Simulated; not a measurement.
# B4P2Fe10, PBE: a self-consistent calculation at fixed positions

Program: an electronic-structure code (development build), plane waves with its own PAW datasets. The cell is a slab in vacuum. It was generated, and needn't be a real material.

## Input

Lengths are in Å, energies in eV and positions fractional. Keys for the starting density, mixing and convergence are left out.

```yaml
crystal:
  lattice:
    - [5.516391, 0.0, 0.0]
    - [0.115612, -5.487745, 0.0]
    - [0.0, 0.0, 14.925456]
  atoms:
    - { symbol: B, position: [0.566397, 0.676132, 0.134801] }
    - { symbol: B, position: [0.317584, 0.197131, 0.136141] }
    - { symbol: B, position: [0.806505, 0.934533, 0.139952] }
    - { symbol: B, position: [0.057606, 0.435799, 0.13855] }
    - { symbol: P, position: [0.688962, 0.310769, 0.31138] }
    - { symbol: P, position: [0.170787, 0.835295, 0.306657] }
    - { symbol: Fe, position: [0.19236, 0.798784, 0.137608] }
    - { symbol: Fe, position: [0.70054, 0.307281, 0.13904] }
    - { symbol: Fe, position: [0.364246, 0.479517, 0.039873] }
    - { symbol: Fe, position: [0.536604, 0.970821, 0.042725] }
    - { symbol: Fe, position: [0.017427, 0.14091, 0.041352] }
    - { symbol: Fe, position: [0.855979, 0.620937, 0.040326] }
    - { symbol: Fe, position: [0.851416, 0.640762, 0.23668] }
    - { symbol: Fe, position: [0.034822, 0.163767, 0.23872] }
    - { symbol: Fe, position: [0.52361, 0.978122, 0.236345] }
    - { symbol: Fe, position: [0.369357, 0.481974, 0.234892] }
kpoints:
  mp_grid: { grid: [3, 4, 1], shift: [0.0, 0.5, 0.0] }
magnetization:
  spin_polarized: false
scf:
  occupations: { method: fermi_dirac, width: 0.0893 }
  lower_state_search: "off"
hamiltonian:
  pseudopotentials: { kind: paw }
  xc: pbe
basis:
  ecutwfc: 420
```

## Result

- Free energy: -46934.4579 eV per cell, -2933.4036 eV per atom (its zero depends on the PAW datasets)
- Energy extrapolated to zero smearing: -46933.9862 eV per cell
- Valence electrons: 182
- k-points at the start of the run: 6
- Spin: not polarised

Electrons near each atom are the smooth valence density's integral over a sphere (radii in Å: B 1.15, P 1.39, Fe 1.40). The spheres may overlap, only waves up to 11 Å⁻¹ are summed, and the values aren't ionic charges.

| Atom | Electrons |
|---|---|
| B 1 | 3.19 |
| B 2 | 3.07 |
| B 3 | 3.10 |
| B 4 | 3.20 |
| P 5 | 4.63 |
| P 6 | 4.66 |
| Fe 7 | 16.29 |
| Fe 8 | 16.52 |
| Fe 9 | 15.71 |
| Fe 10 | 15.76 |
| Fe 11 | 15.67 |
| Fe 12 | 15.75 |
| Fe 13 | 16.15 |
| Fe 14 | 16.19 |
| Fe 15 | 16.06 |
| Fe 16 | 16.11 |

Long-wave Fourier components of the smooth valence density, as its integral over the cell times exp(-iG·r), in electrons:

| h k l | d, Å | Re | Im |
|---|---|---|---|
| 0 0 1 | 14.925 | 90.5 | -121 |
| 0 0 2 | 7.463 | -19.9 | -74.1 |
| 1 0 0 | 5.515 | -0.73 | 2.84 |
| 0 1 0 | 5.488 | -3.71 | -1.40 |
| 1 0 1 | 5.173 | 0.79 | 2.73 |
| 1 0 -1 | 5.173 | -1.60 | 1.31 |
| 0 1 1 | 5.151 | -3.74 | 2.07 |
| 0 1 -1 | 5.151 | -1.44 | -2.04 |
| 0 0 3 | 4.975 | 0.27 | -1.14 |
| 1 0 2 | 4.435 | 1.76 | 2.04 |
| 1 0 -2 | 4.435 | -0.46 | 0.62 |
| 0 1 2 | 4.421 | 0.20 | 2.77 |
| 0 1 -2 | 4.421 | -0.46 | -1.25 |
| 1 1 0 | 3.932 | 1.96 | -3.69 |

This state isn't known to be the ground state.
